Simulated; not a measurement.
# GaMn3, a composed functional: a self-consistent calculation at fixed positions

Program: an electronic-structure code (development build), plane waves with its own PAW datasets. The cell is a crystal's, with a point defect. It was generated, and needn't be a real material.

## Input

Lengths are in Å, energies in eV and positions fractional. Keys for the starting density, mixing and convergence are left out.

```yaml
crystal:
  lattice:
    - [3.931363, -0.042492, 0.024208]
    - [-0.042492, 3.822363, -0.091792]
    - [0.024208, -0.091792, 3.831706]
  atoms:
    - { symbol: Ga, position: [0.998789, 0.002806, 0.982735] }
    - { symbol: Mn, position: [0.993864, 0.50656, 0.505384] }
    - { symbol: Mn, position: [0.505023, 0.012195, 0.503751] }
    - { symbol: Mn, position: [0.492253, 0.503222, 0.006565] }
kpoints:
  mp_grid: { grid: [5, 5, 5], shift: [0.5, 0.0, 0.0] }
magnetization:
  spin_polarized: false
scf:
  occupations: { method: fermi_dirac }
  lower_state_search: "off"
hamiltonian:
  pseudopotentials: { kind: paw }
  xc: { exchange: r2scan, correlation: pbe }
basis:
  ecutwfc: 500
```

## Result

- Free energy: -15496.2043 eV per cell, -3874.0511 eV per atom (its zero depends on the PAW datasets)
- Energy extrapolated to zero smearing: -15496.0466 eV per cell
- Valence electrons: 58
- k-points at the start of the run: 63
- Spin: not polarised

Electrons near each atom are the smooth valence density's integral over a sphere (radii in Å: Ga 1.40, Mn 1.40). The spheres may overlap, only waves up to 11 Å⁻¹ are summed, and the values aren't ionic charges.

| Atom | Electrons |
|---|---|
| Ga 1 | 12.25 |
| Mn 2 | 14.43 |
| Mn 3 | 14.41 |
| Mn 4 | 14.40 |

Long-wave Fourier components of the smooth valence density, as the integral over the cell of the density times exp(-iG·r), in electrons:

| h k l | d, Å | Re | Im |
|---|---|---|---|
| 1 0 0 | 3.930 | -1.62 | 0.34 |
| 0 0 1 | 3.828 | -1.68 | 1.31 |
| 0 1 0 | 3.818 | -1.64 | -0.36 |
| 0 1 -1 | 2.770 | -1.17 | -0.86 |
| 1 -1 0 | 2.769 | -1.12 | -0.33 |
| 1 0 1 | 2.759 | -1.20 | 0.34 |
| 1 0 -1 | 2.727 | -1.09 | -2.54 |
| 1 1 0 | 2.710 | -1.05 | 1.28 |
| 0 1 1 | 2.641 | -1.07 | 1.59 |
| 1 -1 1 | 2.291 | 33.0 | 1.82 |
| 1 1 -1 | 2.239 | 32.3 | -0.75 |
| 1 -1 -1 | 2.199 | 31.7 | 1.76 |
| 1 1 1 | 2.185 | 31.5 | -0.74 |
| 2 0 0 | 1.965 | 28.6 | 0.92 |

This state isn't known to be the ground state. Spin polarisation was switched off, and a magnetic state may lie much lower.
